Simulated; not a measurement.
# Ba2Pb2Ge2Se8, PBEsol: a self-consistent calculation at fixed positions

Program: an electronic-structure code (development build), plane waves with its own PAW datasets. The cell is a known structure type with other elements put in, at an estimated volume. It was generated, and needn't be a real material.

## Input

Lengths are in Å, energies in eV and positions fractional. Keys for the starting density, mixing and convergence are left out.

```yaml
crystal:
  lattice:
    - [-11.215432, 0.0, 0.0]
    - [0.0, -5.497106, 3.3306]
    - [0.0, 5.497106, 3.3306]
  atoms:
    - { symbol: Ba, position: [0.0, 0.99968, 0.99968] }
    - { symbol: Ba, position: [0.5, 0.99968, 0.99968] }
    - { symbol: Pb, position: [0.75, 0.60214, 0.26426] }
    - { symbol: Pb, position: [0.25, 0.26426, 0.60214] }
    - { symbol: Ge, position: [0.75, 0.26324, 0.69656] }
    - { symbol: Ge, position: [0.25, 0.69656, 0.26324] }
    - { symbol: Se, position: [0.41699, 0.92513, 0.46627] }
    - { symbol: Se, position: [0.58301, 0.46627, 0.92513] }
    - { symbol: Se, position: [0.08301, 0.92513, 0.46627] }
    - { symbol: Se, position: [0.91699, 0.46627, 0.92513] }
    - { symbol: Se, position: [0.75, 0.89248, 0.69392] }
    - { symbol: Se, position: [0.25, 0.69392, 0.89248] }
    - { symbol: Se, position: [0.75, 0.18434, 0.30746] }
    - { symbol: Se, position: [0.25, 0.30746, 0.18434] }
kpoints:
  mp_grid: { grid: [2, 3, 3], shift: [0.0, 0.0, 0.0] }
magnetization:
  spin_polarized: false
scf:
  occupations: { method: fermi_dirac, width: 0.0126 }
  lower_state_search: "off"
hamiltonian:
  pseudopotentials: { kind: paw }
  xc: pbesol
basis:
  ecutwfc: 420
```

## Result

- Free energy: -87145.6629 eV per cell, -6224.6902 eV per atom (its zero depends on the PAW datasets)
- Energy extrapolated to zero smearing: -87145.6629 eV per cell
- Valence electrons: 204
- k-points at the start of the run: 8
- Spin: not polarised

Electrons near each atom are the smooth valence density's integral over a sphere (radii in Å: Ba 1.40, Pb 1.40, Ge 1.40, Se 1.40). The spheres may overlap, only waves up to 11 Å⁻¹ are summed, and the values aren't ionic charges.

| Atom | Electrons |
|---|---|
| Ba 1 | 7.35 |
| Ba 2 | 7.35 |
| Pb 3 | 12.15 |
| Pb 4 | 12.15 |
| Ge 5 | 13.21 |
| Ge 6 | 13.21 |
| Se 7 | 15.08 |
| Se 8 | 15.08 |
| Se 9 | 15.08 |
| Se 10 | 15.08 |
| Se 11 | 15.18 |
| Se 12 | 15.18 |
| Se 13 | 15.08 |
| Se 14 | 15.08 |

Long-wave Fourier components of the smooth valence density, as its integral over the cell times exp(-iG·r), in electrons:

| h k l | d, Å | Re | Im |
|---|---|---|---|
| 0 1 0 | 5.697 | 3.35 | -2.26 |
| 0 0 1 | 5.697 | 3.35 | -2.26 |
| 2 0 0 | 5.608 | -61.3 | 0.00 |
| 0 1 -1 | 5.497 | -45.8 | 0.00 |
| 1 0 1 | 5.079 | -19.0 | 4.58 |
| 1 0 -1 | 5.079 | 19.0 | 4.58 |
| 1 1 0 | 5.079 | 19.0 | -4.58 |
| 1 -1 0 | 5.079 | -19.0 | -4.58 |
| 1 1 -1 | 4.936 | 8.49 | 0.00 |
| 1 -1 1 | 4.936 | -8.49 | 0.00 |
| 2 0 1 | 3.997 | 16.0 | 11.1 |
| 2 0 -1 | 3.997 | 16.0 | -11.1 |
| 2 1 0 | 3.997 | 16.0 | 11.1 |
| 2 -1 0 | 3.997 | 16.0 | -11.1 |

This state isn't known to be the ground state.
